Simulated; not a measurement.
# Ga4Au4Ca4, r2SCAN: a self-consistent calculation at fixed positions

Program: an electronic-structure code (development build), plane waves with its own PAW datasets. The cell is strained, with displaced atoms. It was generated, and needn't be a real material.

## Input

Lengths are in Å, energies in eV and positions fractional. Keys for the starting density, mixing and convergence are left out.

```yaml
crystal:
  lattice:
    - [7.284093, -0.075661, -0.026811]
    - [-0.047192, 4.408534, 0.009313]
    - [-0.028472, 0.015856, 7.603121]
  atoms:
    - { symbol: Ga, position: [0.188571, 0.21429, 0.121348] }
    - { symbol: Ga, position: [0.371137, 0.823746, 0.571947] }
    - { symbol: Ga, position: [0.686172, 0.264914, 0.448221] }
    - { symbol: Ga, position: [0.825719, 0.707545, 0.927914] }
    - { symbol: Au, position: [0.282472, 0.309383, 0.398067] }
    - { symbol: Au, position: [0.17092, 0.783086, 0.920992] }
    - { symbol: Au, position: [0.799956, 0.248474, 0.071567] }
    - { symbol: Au, position: [0.6894, 0.746089, 0.612312] }
    - { symbol: Ca, position: [0.042964, 0.273052, 0.716232] }
    - { symbol: Ca, position: [0.493537, 0.781861, 0.214746] }
    - { symbol: Ca, position: [0.508788, 0.227757, 0.779868] }
    - { symbol: Ca, position: [0.933633, 0.758794, 0.26878] }
kpoints:
  mp_grid: { grid: [3, 4, 3], shift: [0.0, 0.0, 0.0] }
magnetization:
  spin_polarized: false
scf:
  occupations: { method: fermi_dirac }
  lower_state_search: "off"
hamiltonian:
  pseudopotentials: { kind: paw }
  xc: r2scan
basis:
  ecutwfc: 500
```

## Result

- Free energy: -75107.5618 eV per cell, -6258.9635 eV per atom (its zero depends on the PAW datasets)
- Energy extrapolated to zero smearing: -75107.4668 eV per cell
- Valence electrons: 168
- k-points at the start of the run: 19
- Spin: not polarised

Electrons near each atom are the smooth valence density's integral over a sphere (radii in Å: Ga 1.40, Au 1.40, Ca 1.40). The spheres may overlap, only waves up to 11 Å⁻¹ are summed, and the values aren't ionic charges.

| Atom | Electrons |
|---|---|
| Ga 1 | 12.44 |
| Ga 2 | 12.32 |
| Ga 3 | 12.18 |
| Ga 4 | 12.52 |
| Au 5 | 18.11 |
| Au 6 | 18.05 |
| Au 7 | 18.10 |
| Au 8 | 18.18 |
| Ca 9 | 8.49 |
| Ca 10 | 8.49 |
| Ca 11 | 8.61 |
| Ca 12 | 8.61 |

Long-wave Fourier components of the smooth valence density, as its integral over the cell times exp(-iG·r), in electrons:

| h k l | d, Å | Re | Im |
|---|---|---|---|
| 0 0 1 | 7.603 | 1.77 | -0.09 |
| 1 0 0 | 7.283 | -0.33 | 3.65 |
| 1 0 -1 | 5.279 | 37.8 | 4.62 |
| 1 0 1 | 5.240 | 25.8 | -1.23 |
| 0 1 0 | 4.408 | 2.57 | -0.51 |
| 0 1 1 | 3.820 | -18.3 | 5.18 |
| 1 -1 0 | 3.807 | 2.72 | -3.96 |
| 0 1 -1 | 3.807 | 25.6 | 1.10 |
| 0 0 2 | 3.801 | 18.8 | -5.25 |
| 1 1 0 | 3.736 | -9.54 | -8.06 |
| 2 0 0 | 3.641 | -38.6 | -2.15 |
| 1 -1 -1 | 3.414 | -16.3 | -6.62 |
| 1 -1 1 | 3.394 | -4.65 | -18.0 |
| 1 0 -2 | 3.380 | -14.5 | -0.01 |

This state isn't known to be the ground state.
